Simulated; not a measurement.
# FNi, PBE: a self-consistent calculation at fixed positions

Program: an electronic-structure code (development build), plane waves with its own PAW datasets. The system is an isolated atom, molecule or cluster in a periodic box.

## Input

Lengths are in Å, energies in eV and positions fractional. Keys for the starting density, mixing and convergence are left out.

```yaml
crystal:
  lattice:
    - [9.761876, 0.0, 0.0]
    - [0.0, 7.932561, 0.0]
    - [0.0, 0.0, 9.168965]
  atoms:
    - { symbol: F, position: [0.91899, 0.236294, 0.735334] }
    - { symbol: Ni, position: [0.909275, 0.928439, 0.729424] }
kpoints:
  mp_grid: { grid: [1, 1, 1], shift: [0.0, 0.0, 0.0] }
magnetization:
  spin_polarized: false
scf:
  occupations: { method: fermi_dirac }
  lower_state_search: "off"
hamiltonian:
  pseudopotentials: { kind: paw }
  xc: pbe
basis:
  ecutwfc: 420
```

## Result

- Free energy: -6642.3751 eV per cell, -3321.1876 eV per atom (its zero depends on the PAW datasets)
- Energy extrapolated to zero smearing: -6642.2128 eV per cell
- Valence electrons: 25
- k-points at the start of the run: 1
- Spin: not polarised

Electrons near each atom are the smooth valence density's integral over a sphere (radii in Å: F 0.96, Ni 1.38). The spheres may overlap, only waves up to 11 Å⁻¹ are summed, and the values aren't ionic charges.

| Atom | Electrons |
|---|---|
| F 1 | 6.51 |
| Ni 2 | 16.67 |

Long-wave Fourier components of the smooth valence density, as its integral over the cell times exp(-iG·r), in electrons:

| h k l | d, Å | Re | Im |
|---|---|---|---|
| 1 0 0 | 9.762 | 20.7 | 12.7 |
| 0 0 1 | 9.169 | -2.85 | 24.0 |
| 0 1 0 | 7.933 | 15.8 | 0.06 |
| 1 0 1 | 6.683 | -14.6 | 18.4 |
| 1 0 -1 | 6.683 | 9.87 | -21.3 |
| 1 1 0 | 6.156 | 12.5 | 8.13 |
| 1 -1 0 | 6.156 | 13.4 | 8.38 |
| 0 1 1 | 5.999 | -2.04 | 14.9 |
| 0 1 -1 | 5.999 | -1.86 | -15.4 |
| 1 1 1 | 5.111 | -9.29 | 10.8 |
| 1 1 -1 | 5.111 | 6.44 | -13.3 |
| 1 -1 1 | 5.111 | -9.82 | 12.1 |
| 1 -1 -1 | 5.111 | 6.26 | -13.7 |
| 2 0 0 | 4.881 | 10.0 | 19.9 |

This state isn't known to be the ground state.
